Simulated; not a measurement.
# Ba2MnMoO6, PBE +U: a self-consistent calculation at fixed positions

Program: an electronic-structure code (development build), plane waves with its own PAW datasets. The cell is a crystal's, with a point defect. It was generated, and needn't be a real material.

## Input

Lengths are in Å, energies in eV and positions fractional. Keys for the starting density, mixing and convergence are left out.

```yaml
crystal:
  lattice:
    - [0.23922, 3.964084, 3.998828]
    - [4.0901, 0.039863, 4.198185]
    - [4.056962, 4.130304, 0.073]
  atoms:
    - { symbol: Ba, position: [0.257012, 0.243267, 0.249417] }
    - { symbol: Ba, position: [0.748354, 0.744752, 0.750146] }
    - { symbol: Mn, position: [0.993341, 0.011429, 0.999674] }
    - { symbol: Mo, position: [0.499411, 0.501238, 0.492744] }
    - { symbol: O, position: [0.726563, 0.273235, 0.267292] }
    - { symbol: O, position: [0.275087, 0.72744, 0.268424] }
    - { symbol: O, position: [0.271511, 0.726745, 0.72748] }
    - { symbol: O, position: [0.722095, 0.273295, 0.732018] }
    - { symbol: O, position: [0.282981, 0.26499, 0.723297] }
    - { symbol: O, position: [0.719898, 0.722286, 0.285746] }
kpoints:
  mp_grid: { grid: [4, 4, 4], shift: [0.5, 0.5, 0.0] }
magnetization:
  spin_polarized: true
scf:
  occupations: { method: methfessel_paxton, width: 0.0372 }
hamiltonian:
  pseudopotentials: { kind: paw }
  xc: pbe
  hubbard: { projectors: atomic, sites: [{ species: Mn, l: d, u_eff: 2.72 }] }
total_charge: 1
basis:
  ecutwfc: 420
```

## Result

- Free energy: -24176.2433 eV per cell, -2417.6243 eV per atom (its zero depends on the PAW datasets)
- Energy extrapolated to zero smearing: -24176.2433 eV per cell
- Valence electrons: 84
- k-points at the start of the run: 32
- Spin: collinear
- Total spin moment of the cell: about 4.0 μB

Electrons near each atom are the smooth valence density's integral over a sphere (radii in Å: Ba 1.40, Mn 1.40, Mo 1.40, O 0.95). The spheres may overlap, only waves up to 11 Å⁻¹ are summed, and the values aren't ionic charges. The spin moments are the program's own, from other spheres that don't overlap.

| Atom | Electrons | Spin moment, μB |
|---|---|---|
| Ba 1 | 7.39 | 0.00 |
| Ba 2 | 7.39 | 0.00 |
| Mn 3 | 13.98 | 3.78 |
| Mo 4 | 14.89 | 0.02 |
| O 5 | 5.79 | -0.05 |
| O 6 | 5.76 | -0.04 |
| O 7 | 5.74 | -0.08 |
| O 8 | 5.73 | -0.07 |
| O 9 | 5.74 | -0.04 |
| O 10 | 5.77 | -0.04 |

Eigenvalues of the Hubbard occupation matrices (spin up; spin down):

- Mn 3 3d: 0.84 0.92 1.00 1.00 1.00; 0.07 0.08 0.08 0.20 0.23

Long-wave Fourier components of the smooth valence density, as its integral over the cell times exp(-iG·r), in electrons:

| h k l | d, Å | Re | Im |
|---|---|---|---|
| 1 1 1 | 4.770 | -2.14 | -0.80 |
| 0 1 0 | 4.702 | -2.56 | -0.87 |
| 0 0 1 | 4.652 | -2.63 | -0.37 |
| 1 0 0 | 4.401 | -3.56 | 0.46 |
| 1 1 0 | 4.053 | 21.5 | -0.79 |
| 1 0 1 | 4.021 | 21.3 | 0.93 |
| 0 1 1 | 3.943 | 21.3 | -0.95 |
| 1 2 1 | 2.929 | 15.7 | -0.91 |
| 0 1 -1 | 2.904 | 15.6 | -1.62 |
| 1 1 2 | 2.893 | 15.3 | -0.06 |
| 2 1 1 | 2.808 | 15.0 | 0.67 |
| 1 -1 0 | 2.743 | 14.4 | 0.32 |
| 1 0 -1 | 2.733 | 14.6 | 0.01 |
| 1 2 0 | 2.496 | 4.46 | -0.60 |

This state isn't known to be the ground state.
